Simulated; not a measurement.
# Mo2Rh6, r2SCAN with spin-orbit coupling: a self-consistent calculation at fixed positions

Program: an electronic-structure code (development build), plane waves with its own PAW datasets. The cell is strained, with displaced atoms. It was generated, and needn't be a real material.

## Input

Lengths are in Å, energies in eV and positions fractional. Keys for the starting density, mixing and convergence are left out.

```yaml
crystal:
  lattice:
    - [2.734282, 4.744553, -0.001584]
    - [-2.701851, 4.725829, 0.00113]
    - [-0.002164, -0.000209, 4.366147]
  atoms:
    - { symbol: Mo, position: [0.310517, 0.319464, 0.204756] }
    - { symbol: Mo, position: [0.712144, 0.631184, 0.789087] }
    - { symbol: Rh, position: [0.834179, 0.801597, 0.263765] }
    - { symbol: Rh, position: [0.146777, 0.683069, 0.722889] }
    - { symbol: Rh, position: [0.312206, 0.870734, 0.323669] }
    - { symbol: Rh, position: [0.168823, 0.196349, 0.744198] }
    - { symbol: Rh, position: [0.829233, 0.29979, 0.25375] }
    - { symbol: Rh, position: [0.716885, 0.1726, 0.726688] }
kpoints:
  mp_grid: { grid: [4, 4, 4], shift: [0.5, 0.5, 0.5] }
magnetization:
  noncollinear: true
  spin_orbit: true
scf:
  occupations: { method: fermi_dirac }
hamiltonian:
  pseudopotentials: { kind: paw_fr }
  xc: r2scan
basis:
  ecutwfc: 500
```

## Result

- Free energy: -48373.1343 eV per cell, -6046.6418 eV per atom (its zero depends on the PAW datasets)
- Energy extrapolated to zero smearing: -48373.0177 eV per cell
- Valence electrons: 130
- k-points at the start of the run: 32
- Spin: spinor wavefunctions, with every site's spin moment under 0.01 μB

Electrons near each atom are the smooth valence density's integral over a sphere (radii in Å: Mo 1.40, Rh 1.40). The spheres may overlap, only waves up to 11 Å⁻¹ are summed, and the values aren't ionic charges.

| Atom | Electrons |
|---|---|
| Mo 1 | 12.83 |
| Mo 2 | 12.91 |
| Rh 3 | 16.64 |
| Rh 4 | 16.68 |
| Rh 5 | 16.67 |
| Rh 6 | 16.89 |
| Rh 7 | 16.76 |
| Rh 8 | 16.70 |

Long-wave Fourier components of the smooth valence density, as the integral over the cell of the density times exp(-iG·r), in electrons:

| h k l | d, Å | Re | Im |
|---|---|---|---|
| 1 1 0 | 4.735 | 0.99 | -2.75 |
| 1 0 0 | 4.729 | 14.2 | 2.23 |
| 0 1 0 | 4.701 | 3.29 | -4.52 |
| 0 0 1 | 4.366 | -6.86 | 1.22 |
| 1 1 -1 | 3.210 | -1.10 | -1.31 |
| 1 1 1 | 3.210 | -11.3 | 4.63 |
| 1 0 -1 | 3.209 | -4.03 | -0.12 |
| 1 0 1 | 3.206 | 2.05 | 7.45 |
| 0 1 1 | 3.200 | -1.42 | -9.64 |
| 0 1 -1 | 3.198 | -10.8 | -0.10 |
| 2 1 0 | 2.738 | -4.71 | 10.3 |
| 1 2 0 | 2.722 | -5.12 | -7.25 |
| 1 -1 0 | 2.718 | -5.65 | -4.59 |
| 2 2 0 | 2.368 | -13.6 | 0.27 |

This state isn't known to be the ground state.
